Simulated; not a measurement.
# PbLi3, PBE: a self-consistent calculation at fixed positions

Program: an electronic-structure code (development build), plane waves with its own PAW datasets. The cell is strained, with displaced atoms. It was generated, and needn't be a real material.

## Input

Lengths are in Å, energies in eV and positions fractional. Keys for the starting density, mixing and convergence are left out.

```yaml
crystal:
  lattice:
    - [0.060765, 3.344858, 3.307472]
    - [3.227692, 0.019704, 3.348534]
    - [3.319076, 3.477305, -0.071681]
  atoms:
    - { symbol: Pb, position: [0.970676, 0.018965, 0.017876] }
    - { symbol: Li, position: [0.518934, 0.49261, 0.490455] }
    - { symbol: Li, position: [0.233803, 0.254397, 0.224689] }
    - { symbol: Li, position: [0.762076, 0.724428, 0.754229] }
kpoints:
  mp_grid: { grid: [5, 5, 5], shift: [0.5, 0.5, 0.5] }
magnetization:
  spin_polarized: false
scf:
  occupations: { method: fermi_dirac }
  lower_state_search: "off"
hamiltonian:
  pseudopotentials: { kind: paw }
  xc: pbe
basis:
  ecutwfc: 420
```

## Result

- Free energy: -12521.6915 eV per cell, -3130.4229 eV per atom (its zero depends on the PAW datasets)
- Energy extrapolated to zero smearing: -12521.6720 eV per cell
- Valence electrons: 23
- k-points at the start of the run: 63
- Spin: not polarised

Electrons near each atom are the smooth valence density's integral over a sphere (radii in Å: Pb 1.40, Li 1.40). The spheres may overlap, only waves up to 11 Å⁻¹ are summed, and the values aren't ionic charges.

| Atom | Electrons |
|---|---|
| Pb 1 | 12.12 |
| Li 2 | 2.54 |
| Li 3 | 2.74 |
| Li 4 | 2.72 |

Long-wave Fourier components of the smooth valence density, as its integral over the cell times exp(-iG·r), in electrons:

| h k l | d, Å | Re | Im |
|---|---|---|---|
| 0 0 1 | 3.962 | 7.81 | -1.18 |
| 1 1 1 | 3.854 | 6.92 | -0.47 |
| 0 1 0 | 3.818 | 6.76 | -1.24 |
| 1 0 0 | 3.760 | 7.36 | 1.94 |
| 1 0 1 | 3.397 | 6.49 | 0.18 |
| 1 1 0 | 3.362 | 6.35 | 0.08 |
| 0 1 1 | 3.240 | 5.92 | -2.15 |
| 0 1 -1 | 2.430 | 10.6 | -0.07 |
| 1 1 2 | 2.400 | 10.3 | -0.15 |
| 2 1 1 | 2.351 | 10.1 | 1.02 |
| 1 0 -1 | 2.343 | 10.0 | 1.14 |
| 1 2 1 | 2.324 | 9.98 | -0.17 |
| 1 -1 0 | 2.293 | 9.71 | 1.15 |
| 1 0 2 | 2.085 | 2.17 | -0.31 |

This state isn't known to be the ground state.
